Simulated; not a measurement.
# Si2Pd2La, r2SCAN +U: a self-consistent calculation at fixed positions

Program: an electronic-structure code (development build), plane waves with its own PAW datasets. The cell is a known structure type with other elements put in, at an estimated volume. It was generated, and needn't be a real material.

## Input

Lengths are in Å, energies in eV and positions fractional. Keys for the starting density, mixing and convergence are left out.

```yaml
crystal:
  lattice:
    - [0.0, 4.197463, 0.0]
    - [4.197463, 0.0, 0.0]
    - [2.098732, 2.098732, -4.809614]
  atoms:
    - { symbol: Si, position: [0.386, 0.386, 0.228] }
    - { symbol: Si, position: [0.614, 0.614, 0.772] }
    - { symbol: Pd, position: [0.75, 0.25, 0.5] }
    - { symbol: Pd, position: [0.25, 0.75, 0.5] }
    - { symbol: La, position: [0.0, 0.0, 0.0] }
kpoints:
  mp_grid: { grid: [5, 5, 4], shift: [0.5, 0.5, 0.5] }
magnetization:
  spin_polarized: false
scf:
  occupations: { method: fermi_dirac }
  lower_state_search: "off"
hamiltonian:
  pseudopotentials: { kind: paw }
  xc: r2scan
  hubbard:
    projectors: all-electron-ortho-atomic
    sites: [{ species: Pd, l: d, u_eff: 2.52 }]
basis:
  ecutwfc: 500
```

## Result

- Free energy: -21517.2093 eV per cell, -4303.4419 eV per atom (its zero depends on the PAW datasets)
- Energy extrapolated to zero smearing: -21517.1715 eV per cell
- Valence electrons: 55
- k-points at the start of the run: 30
- Spin: not polarised

Electrons near each atom are the smooth valence density's integral over a sphere (radii in Å: Si 1.40, Pd 1.40, La 1.40). The spheres may overlap, only waves up to 11 Å⁻¹ are summed, and the values aren't ionic charges.

| Atom | Electrons |
|---|---|
| Si 1 | 3.81 |
| Si 2 | 3.81 |
| Pd 3 | 17.65 |
| Pd 4 | 17.65 |
| La 5 | 8.27 |

Eigenvalues of the Hubbard occupation matrices (for one spin):

- Pd 3 4d: 0.93 0.93 0.93 0.95 0.95
- Pd 4 4d: 0.93 0.93 0.93 0.95 0.95

Long-wave Fourier components of the smooth valence density, as its integral over the cell times exp(-iG·r), in electrons:

| h k l | d, Å | Re | Im |
|---|---|---|---|
| 0 0 1 | 4.810 | -22.3 | 0.00 |
| 0 1 0 | 3.847 | 2.85 | 0.00 |
| 1 0 0 | 3.847 | 2.85 | 0.00 |
| 0 1 1 | 3.847 | 2.85 | 0.00 |
| 1 0 1 | 3.847 | 2.85 | 0.00 |
| 1 1 1 | 2.968 | -17.3 | 0.00 |
| 1 -1 0 | 2.968 | -17.3 | 0.00 |
| 0 1 2 | 2.548 | 3.42 | 0.00 |
| 0 1 -1 | 2.548 | 3.42 | 0.00 |
| 1 0 2 | 2.548 | 3.42 | 0.00 |
| 1 0 -1 | 2.548 | 3.42 | 0.00 |
| 1 1 0 | 2.526 | 23.0 | 0.00 |
| 1 1 2 | 2.526 | 23.0 | 0.00 |
| 1 -1 1 | 2.526 | 23.0 | 0.00 |

This state isn't known to be the ground state.
